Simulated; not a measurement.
# BRh3Ho, PBE: a self-consistent calculation at fixed positions

Program: an electronic-structure code (development build), plane waves with its own PAW datasets. The cell is strained, with displaced atoms. It was generated, and needn't be a real material.

## Input

Lengths are in Å, energies in eV and positions fractional. Keys for the starting density, mixing and convergence are left out.

```yaml
crystal:
  lattice:
    - [4.106539, -0.044113, 0.060645]
    - [-0.044113, 4.194213, 0.16209]
    - [0.060645, 0.16209, 4.076062]
  atoms:
    - { symbol: B, position: [0.48842, 0.522936, 0.476709] }
    - { symbol: Rh, position: [0.035843, 0.535592, 0.527071] }
    - { symbol: Rh, position: [0.521232, 0.959564, 0.480535] }
    - { symbol: Rh, position: [0.489681, 0.527452, 0.988424] }
    - { symbol: Ho, position: [0.982252, 0.990642, 0.956546] }
kpoints:
  mp_grid: { grid: [5, 4, 5], shift: [0.0, 0.5, 0.0] }
magnetization:
  spin_polarized: false
scf:
  occupations: { method: fermi_dirac, width: 0.0241 }
  lower_state_search: "off"
hamiltonian:
  pseudopotentials: { kind: paw }
  xc: pbe
basis:
  ecutwfc: 420
```

## Result

- Free energy: -30682.5689 eV per cell, -6136.5138 eV per atom (its zero depends on the PAW datasets)
- Energy extrapolated to zero smearing: -30682.5304 eV per cell
- Valence electrons: 75
- k-points at the start of the run: 50
- Spin: not polarised

Electrons near each atom are the smooth valence density's integral over a sphere (radii in Å: B 1.15, Rh 1.40, Ho 1.40). The spheres may overlap, only waves up to 11 Å⁻¹ are summed, and the values aren't ionic charges.

| Atom | Electrons |
|---|---|
| B 1 | 3.98 |
| Rh 2 | 16.72 |
| Rh 3 | 16.71 |
| Rh 4 | 16.66 |
| Ho 5 | 19.22 |

Long-wave Fourier components of the smooth valence density, as its integral over the cell times exp(-iG·r), in electrons:

| h k l | d, Å | Re | Im |
|---|---|---|---|
| 0 1 0 | 4.184 | 1.17 | 9.86 |
| 1 0 0 | 4.104 | 0.82 | -0.40 |
| 0 0 1 | 4.065 | 0.80 | 5.65 |
| 0 1 1 | 3.038 | 3.49 | -2.61 |
| 1 -1 0 | 2.964 | 4.64 | 7.61 |
| 1 0 1 | 2.934 | 4.06 | 7.87 |
| 1 1 0 | 2.897 | 4.97 | 4.30 |
| 1 0 -1 | 2.845 | 3.59 | -4.11 |
| 0 1 -1 | 2.807 | 4.07 | -2.59 |
| 1 1 1 | 2.449 | 33.8 | 1.59 |
| 1 -1 -1 | 2.434 | 34.9 | -4.02 |
| 1 -1 1 | 2.358 | 34.0 | 2.07 |
| 1 1 -1 | 2.278 | 33.5 | -4.57 |
| 0 2 0 | 2.092 | 29.6 | -1.00 |

This state isn't known to be the ground state.
